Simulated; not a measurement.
# PtC2N2S2, PBEsol: a self-consistent calculation at fixed positions

Program: an electronic-structure code (development build), plane waves with its own PAW datasets. The cell is a known structure type with other elements put in, at an estimated volume. It was generated, and needn't be a real material.

## Input

Lengths are in Å, energies in eV and positions fractional. Keys for the starting density, mixing and convergence are left out.

```yaml
crystal:
  lattice:
    - [4.005723, 0.0, 0.0]
    - [1.698583, 5.306143, 0.0]
    - [0.533198, 1.130421, 6.079636]
  atoms:
    - { symbol: Pt, position: [0.0, 0.0, 0.0] }
    - { symbol: C, position: [0.22451, 0.51547, 0.78756] }
    - { symbol: C, position: [0.77549, 0.48453, 0.21244] }
    - { symbol: "N", position: [0.84415, 0.28463, 0.15861] }
    - { symbol: "N", position: [0.15585, 0.71537, 0.84139] }
    - { symbol: S, position: [0.32667, 0.22294, 0.71543] }
    - { symbol: S, position: [0.67333, 0.77706, 0.28457] }
kpoints:
  mp_grid: { grid: [5, 4, 3], shift: [0.0, 0.0, 0.5] }
magnetization:
  spin_polarized: false
scf:
  occupations: { method: cold, width: 0.0223 }
  lower_state_search: "off"
hamiltonian:
  pseudopotentials: { kind: paw }
  xc: pbesol
basis:
  ecutwfc: 420
```

## Result

- Free energy: -15401.7749 eV per cell, -2200.2536 eV per atom (its zero depends on the PAW datasets)
- Energy extrapolated to zero smearing: -15401.7749 eV per cell
- Valence electrons: 48
- k-points at the start of the run: 31
- Spin: not polarised

Electrons near each atom are the smooth valence density's integral over a sphere (radii in Å: Pt 1.40, C 1.06, N 1.02, S 1.32). The spheres may overlap, only waves up to 11 Å⁻¹ are summed, and the values aren't ionic charges.

| Atom | Electrons |
|---|---|
| Pt 1 | 17.24 |
| C 2 | 4.76 |
| C 3 | 4.76 |
| N 4 | 5.42 |
| N 5 | 5.42 |
| S 6 | 5.52 |
| S 7 | 5.52 |

Long-wave Fourier components of the smooth valence density, as its integral over the cell times exp(-iG·r), in electrons:

| h k l | d, Å | Re | Im |
|---|---|---|---|
| 0 0 1 | 6.080 | 20.1 | 0.00 |
| 0 1 0 | 5.217 | 8.20 | 0.00 |
| 0 1 1 | 4.374 | 11.8 | 0.00 |
| 1 0 0 | 3.814 | 14.9 | 0.00 |
| 0 1 -1 | 3.643 | 10.4 | 0.00 |
| 1 1 0 | 3.630 | 11.1 | 0.00 |
| 1 1 1 | 3.350 | 4.66 | 0.00 |
| 1 0 1 | 3.270 | 28.7 | 0.00 |
| 0 0 2 | 3.040 | -0.47 | 0.00 |
| 1 1 -1 | 2.926 | 23.6 | 0.00 |
| 0 1 2 | 2.864 | 6.17 | 0.00 |
| 1 -1 0 | 2.720 | 6.38 | 0.00 |
| 0 2 0 | 2.608 | 3.87 | 0.00 |
| 0 2 1 | 2.574 | 12.3 | 0.00 |

This state isn't known to be the ground state.
